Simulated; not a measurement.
# AuSb2Si4Al6, a composed functional: a self-consistent calculation at fixed positions

Program: an electronic-structure code (development build), plane waves with its own PAW datasets. The cell is a known structure type with other elements put in, then strained and with its atoms displaced. It was generated, and needn't be a real material.

## Input

Lengths are in Å, energies in eV and positions fractional. Keys for the starting density, mixing and convergence are left out.

```yaml
crystal:
  lattice:
    - [4.093655, -0.00299, -0.008766]
    - [-2.049417, 3.563639, -0.003501]
    - [-2.083098, 1.152104, 16.416982]
  atoms:
    - { symbol: Au, position: [0.988651, 0.009039, 0.002536] }
    - { symbol: Sb, position: [0.44272, 0.559149, 0.307755] }
    - { symbol: Sb, position: [0.53413, 0.407744, 0.69285] }
    - { symbol: Si, position: [0.150913, 0.86512, 0.395829] }
    - { symbol: Si, position: [0.880097, 0.122102, 0.597413] }
    - { symbol: Si, position: [0.7568, 0.312521, 0.191451] }
    - { symbol: Si, position: [0.251608, 0.737424, 0.797039] }
    - { symbol: Al, position: [0.814488, 0.202383, 0.446522] }
    - { symbol: Al, position: [0.199082, 0.796501, 0.559008] }
    - { symbol: Al, position: [0.662957, 0.316754, 0.043812] }
    - { symbol: Al, position: [0.330976, 0.73091, 0.952378] }
    - { symbol: Al, position: [0.035396, 0.920392, 0.155485] }
    - { symbol: Al, position: [0.937328, 0.043828, 0.850366] }
kpoints:
  mp_grid: { grid: [5, 5, 2], shift: [0.0, 0.0, 0.0] }
magnetization:
  spin_polarized: false
scf:
  occupations: { method: fermi_dirac, width: 0.023 }
  lower_state_search: "off"
hamiltonian:
  pseudopotentials: { kind: paw }
  xc:
    exchange: { pbe: { weight: 1.0, kappa: 0.788, mu: 0.1988 } }
    correlation: pbesol
basis:
  ecutwfc: 420
```

## Result

- Free energy: -31837.0582 eV per cell, -2449.0045 eV per atom (its zero depends on the PAW datasets)
- Energy extrapolated to zero smearing: -31837.0541 eV per cell
- Valence electrons: 83
- k-points at the start of the run: 26
- Spin: not polarised

Electrons near each atom are the smooth valence density's integral over a sphere (radii in Å: Au 1.40, Sb 1.40, Si 1.40, Al 1.40). The spheres may overlap, only waves up to 11 Å⁻¹ are summed, and the values aren't ionic charges.

| Atom | Electrons |
|---|---|
| Au 1 | 18.49 |
| Sb 2 | 13.06 |
| Sb 3 | 13.08 |
| Si 4 | 3.52 |
| Si 5 | 3.60 |
| Si 6 | 3.57 |
| Si 7 | 3.44 |
| Al 8 | 2.25 |
| Al 9 | 2.27 |
| Al 10 | 2.59 |
| Al 11 | 2.50 |
| Al 12 | 2.38 |
| Al 13 | 2.28 |

Long-wave Fourier components of the smooth valence density, as its integral over the cell times exp(-iG·r), in electrons:

| h k l | d, Å | Re | Im |
|---|---|---|---|
| 0 0 1 | 16.415 | 8.00 | -0.22 |
| 0 0 2 | 8.207 | -0.16 | -0.77 |
| 0 0 3 | 5.472 | 32.4 | -0.92 |
| 0 0 4 | 4.104 | 14.4 | -0.94 |
| 0 1 0 | 3.554 | -1.23 | -2.14 |
| 1 -1 -1 | 3.543 | -1.26 | 1.84 |
| 1 0 0 | 3.537 | -2.26 | -0.52 |
| 0 1 1 | 3.523 | 23.8 | 1.24 |
| 1 -1 0 | 3.514 | 22.8 | 0.68 |
| 1 0 -1 | 3.514 | 20.8 | 2.46 |
| 0 1 -1 | 3.426 | 10.8 | -1.31 |
| 1 -1 -2 | 3.414 | 10.9 | 2.79 |
| 1 0 1 | 3.403 | 14.4 | 1.10 |
| 0 1 2 | 3.345 | 17.3 | -0.30 |

This state isn't known to be the ground state.
